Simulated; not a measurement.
# Bi4S4Br4Se, a composed functional: a self-consistent calculation at fixed positions

Program: an electronic-structure code (development build), plane waves with its own PAW datasets. The cell is a crystal's, with a point defect. It was generated, and needn't be a real material.

## Input

Lengths are in Å, energies in eV and positions fractional. Keys for the starting density, mixing and convergence are left out.

```yaml
crystal:
  lattice:
    - [8.478958, 7.0e-06, -0.014104]
    - [9.0e-06, 10.221463, -0.00016]
    - [-0.007052, -6.6e-05, 4.21418]
  atoms:
    - { symbol: Bi, position: [0.133302, 0.133378, 0.251753] }
    - { symbol: Bi, position: [0.865194, 0.870939, 0.747743] }
    - { symbol: Bi, position: [0.631326, 0.363293, 0.242742] }
    - { symbol: Bi, position: [0.3608, 0.635738, 0.756607] }
    - { symbol: S, position: [0.797309, 0.044346, 0.261889] }
    - { symbol: S, position: [0.197713, 0.961972, 0.737552] }
    - { symbol: S, position: [0.300048, 0.461304, 0.258662] }
    - { symbol: S, position: [0.702762, 0.541899, 0.745226] }
    - { symbol: Br, position: [0.484717, 0.823176, 0.246759] }
    - { symbol: Br, position: [0.516926, 0.174841, 0.739694] }
    - { symbol: Br, position: [0.979309, 0.674798, 0.242951] }
    - { symbol: Br, position: [0.018142, 0.31747, 0.754292] }
    - { symbol: Se, position: [0.442756, 0.091198, 0.248747] }
kpoints:
  mp_grid: { grid: [2, 2, 4], shift: [0.5, 0.0, 0.5] }
magnetization:
  spin_polarized: false
scf:
  occupations: { method: fermi_dirac }
  lower_state_search: "off"
hamiltonian:
  pseudopotentials: { kind: paw }
  xc:
    exchange: { pbe: { weight: 1.0, kappa: 1.196, mu: 0.103 } }
    correlation: pbe
total_charge: -1
basis:
  ecutwfc: 420
```

## Result

- Free energy: -68549.9937 eV per cell, -5273.0764 eV per atom (its zero depends on the PAW datasets)
- Energy extrapolated to zero smearing: -68549.9205 eV per cell
- Valence electrons: 129
- k-points at the start of the run: 8
- Spin: not polarised

Electrons near each atom are the smooth valence density's integral over a sphere (radii in Å: Bi 1.40, S 1.32, Br 1.40, Se 1.40). The spheres may overlap, only waves up to 11 Å⁻¹ are summed, and the values aren't ionic charges.

| Atom | Electrons |
|---|---|
| Bi 1 | 12.71 |
| Bi 2 | 12.57 |
| Bi 3 | 12.64 |
| Bi 4 | 12.58 |
| S 5 | 5.16 |
| S 6 | 5.15 |
| S 7 | 5.11 |
| S 8 | 5.07 |
| Br 9 | 6.05 |
| Br 10 | 6.30 |
| Br 11 | 6.01 |
| Br 12 | 6.03 |
| Se 13 | 15.26 |

Long-wave Fourier components of the smooth valence density, as its integral over the cell times exp(-iG·r), in electrons:

| h k l | d, Å | Re | Im |
|---|---|---|---|
| 0 1 0 | 10.222 | 13.7 | -8.82 |
| 1 0 0 | 8.479 | -13.8 | -5.42 |
| 1 1 0 | 6.526 | 4.34 | 3.44 |
| 1 -1 0 | 6.526 | 9.29 | -11.1 |
| 0 2 0 | 5.111 | 3.84 | -13.3 |
| 1 2 0 | 4.377 | -30.8 | 8.71 |
| 1 -2 0 | 4.377 | 22.0 | -12.1 |
| 2 0 0 | 4.239 | 9.24 | 8.29 |
| 0 0 1 | 4.214 | -0.07 | -13.2 |
| 2 1 0 | 3.916 | -17.5 | 0.81 |
| 2 -1 0 | 3.916 | 33.9 | 12.6 |
| 0 1 -1 | 3.896 | 23.8 | 10.5 |
| 0 1 1 | 3.896 | -26.0 | -9.89 |
| 1 0 -1 | 3.779 | 3.67 | -12.1 |

This state isn't known to be the ground state.
